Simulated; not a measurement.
# Ir4Nd2, PBE: a self-consistent calculation at fixed positions

Program: an electronic-structure code (development build), plane waves with its own PAW datasets. The cell is strained, with displaced atoms. It was generated, and needn't be a real material.

## Input

Lengths are in Å, energies in eV and positions fractional. Keys for the starting density, mixing and convergence are left out.

```yaml
crystal:
  lattice:
    - [-0.087388, 3.910904, 3.771763]
    - [3.639215, -0.009714, 3.694089]
    - [3.765506, 3.95952, -0.136004]
  atoms:
    - { symbol: Ir, position: [0.628487, 0.611315, 0.649196] }
    - { symbol: Ir, position: [0.138811, 0.63249, 0.655277] }
    - { symbol: Ir, position: [0.614859, 0.600897, 0.134225] }
    - { symbol: Ir, position: [0.629869, 0.12408, 0.609951] }
    - { symbol: Nd, position: [0.976212, 0.002826, 0.030313] }
    - { symbol: Nd, position: [0.257855, 0.232465, 0.223155] }
kpoints:
  mp_grid: { grid: [4, 4, 4], shift: [0.0, 0.0, 0.0] }
magnetization:
  spin_polarized: false
scf:
  occupations: { method: fermi_dirac }
  lower_state_search: "off"
hamiltonian:
  pseudopotentials: { kind: paw }
  xc: pbe
basis:
  ecutwfc: 420
```

## Result

- Free energy: -62404.4215 eV per cell, -10400.7369 eV per atom (its zero depends on the PAW datasets)
- Energy extrapolated to zero smearing: -62403.9305 eV per cell
- Valence electrons: 96
- k-points at the start of the run: 36
- Spin: not polarised

Electrons near each atom are the smooth valence density's integral over a sphere (radii in Å: Ir 1.40, Nd 1.40). The spheres may overlap, only waves up to 11 Å⁻¹ are summed, and the values aren't ionic charges.

| Atom | Electrons |
|---|---|
| Ir 1 | 16.10 |
| Ir 2 | 16.04 |
| Ir 3 | 16.07 |
| Ir 4 | 16.10 |
| Nd 5 | 11.69 |
| Nd 6 | 11.68 |

Long-wave Fourier components of the smooth valence density, as the integral over the cell of the density times exp(-iG·r), in electrons:

| h k l | d, Å | Re | Im |
|---|---|---|---|
| 0 0 1 | 4.540 | -5.56 | 8.87 |
| 1 0 0 | 4.466 | -10.6 | 9.61 |
| 0 1 0 | 4.338 | -9.50 | 7.03 |
| 1 1 1 | 4.324 | -10.6 | -9.16 |
| 1 0 1 | 3.940 | 2.02 | -1.66 |
| 1 1 0 | 3.796 | 5.22 | 0.78 |
| 0 1 1 | 3.741 | -5.79 | -3.80 |
| 0 1 -1 | 2.754 | 11.2 | 3.00 |
| 1 0 -1 | 2.743 | 10.9 | -1.33 |
| 1 1 2 | 2.726 | 9.63 | -0.88 |
| 2 1 1 | 2.714 | 11.6 | 8.43 |
| 1 -1 0 | 2.700 | 10.9 | -0.99 |
| 1 2 1 | 2.592 | 9.11 | 0.24 |
| 1 0 2 | 2.385 | 12.8 | 15.5 |

This state isn't known to be the ground state. Spin polarisation was switched off, and a magnetic state may lie much lower.
